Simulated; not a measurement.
# NaClO4Bi2, PBE with spin-orbit coupling: a self-consistent calculation at fixed positions

Program: an electronic-structure code (development build), plane waves with its own PAW datasets. The cell is a known structure type with other elements put in, at an estimated volume. It was generated, and needn't be a real material.

## Input

Lengths are in Å, energies in eV and positions fractional. Keys for the starting density, mixing and convergence are left out.

```yaml
crystal:
  lattice:
    - [3.832544, 0.0, 0.0]
    - [0.0, 3.832544, 0.0]
    - [0.0, 0.0, 8.846322]
  atoms:
    - { symbol: Na, position: [0.0, 0.0, 0.0] }
    - { symbol: Cl, position: [0.0, 0.0, 0.5] }
    - { symbol: O, position: [0.5, 0.0, 0.847] }
    - { symbol: O, position: [0.0, 0.5, 0.847] }
    - { symbol: O, position: [0.5, 0.0, 0.153] }
    - { symbol: O, position: [0.0, 0.5, 0.153] }
    - { symbol: Bi, position: [0.5, 0.5, 0.7191] }
    - { symbol: Bi, position: [0.5, 0.5, 0.2809] }
kpoints:
  mp_grid: { grid: [5, 5, 2], shift: [0.5, 0.5, 0.0] }
magnetization:
  noncollinear: true
  spin_orbit: true
scf:
  occupations: { method: fermi_dirac }
hamiltonian:
  pseudopotentials: { kind: paw_fr }
  xc: pbe
basis:
  ecutwfc: 420
```

## Result

- Free energy: -29709.0871 eV per cell, -3713.6359 eV per atom (its zero depends on the PAW datasets)
- Energy extrapolated to zero smearing: -29708.9921 eV per cell
- Valence electrons: 70
- k-points at the start of the run: 12
- Spin: spinor wavefunctions, with every site's spin moment under 0.01 μB

Electrons near each atom are the smooth valence density's integral over a sphere (radii in Å: Na 1.40, Cl 1.28, O 0.95, Bi 1.40). The spheres may overlap, only waves up to 11 Å⁻¹ are summed, and the values aren't ionic charges.

| Atom | Electrons |
|---|---|
| Na 1 | 8.59 |
| Cl 2 | 6.18 |
| O 3 | 5.52 |
| O 4 | 5.52 |
| O 5 | 5.52 |
| O 6 | 5.52 |
| Bi 7 | 12.76 |
| Bi 8 | 12.76 |

Long-wave Fourier components of the smooth valence density, as its integral over the cell times exp(-iG·r), in electrons:

| h k l | d, Å | Re | Im |
|---|---|---|---|
| 0 0 1 | 8.846 | 10.2 | 0.00 |
| 0 0 2 | 4.423 | -14.2 | 0.00 |
| 0 1 0 | 3.833 | -7.32 | 0.00 |
| 1 0 0 | 3.833 | -7.32 | 0.00 |
| 0 1 1 | 3.517 | 6.47 | 0.00 |
| 0 1 -1 | 3.517 | 6.47 | 0.00 |
| 1 0 1 | 3.517 | 6.47 | 0.00 |
| 1 0 -1 | 3.517 | 6.47 | 0.00 |
| 0 0 3 | 2.949 | -5.19 | 0.00 |
| 0 1 2 | 2.897 | 23.9 | 0.00 |
| 0 1 -2 | 2.897 | 23.9 | 0.00 |
| 1 0 2 | 2.897 | 23.9 | 0.00 |
| 1 0 -2 | 2.897 | 23.9 | 0.00 |
| 1 1 0 | 2.710 | 6.86 | 0.00 |

A later search on this cell and these settings reached a state 4.3 meV per atom lower, so the state above isn't the ground state.
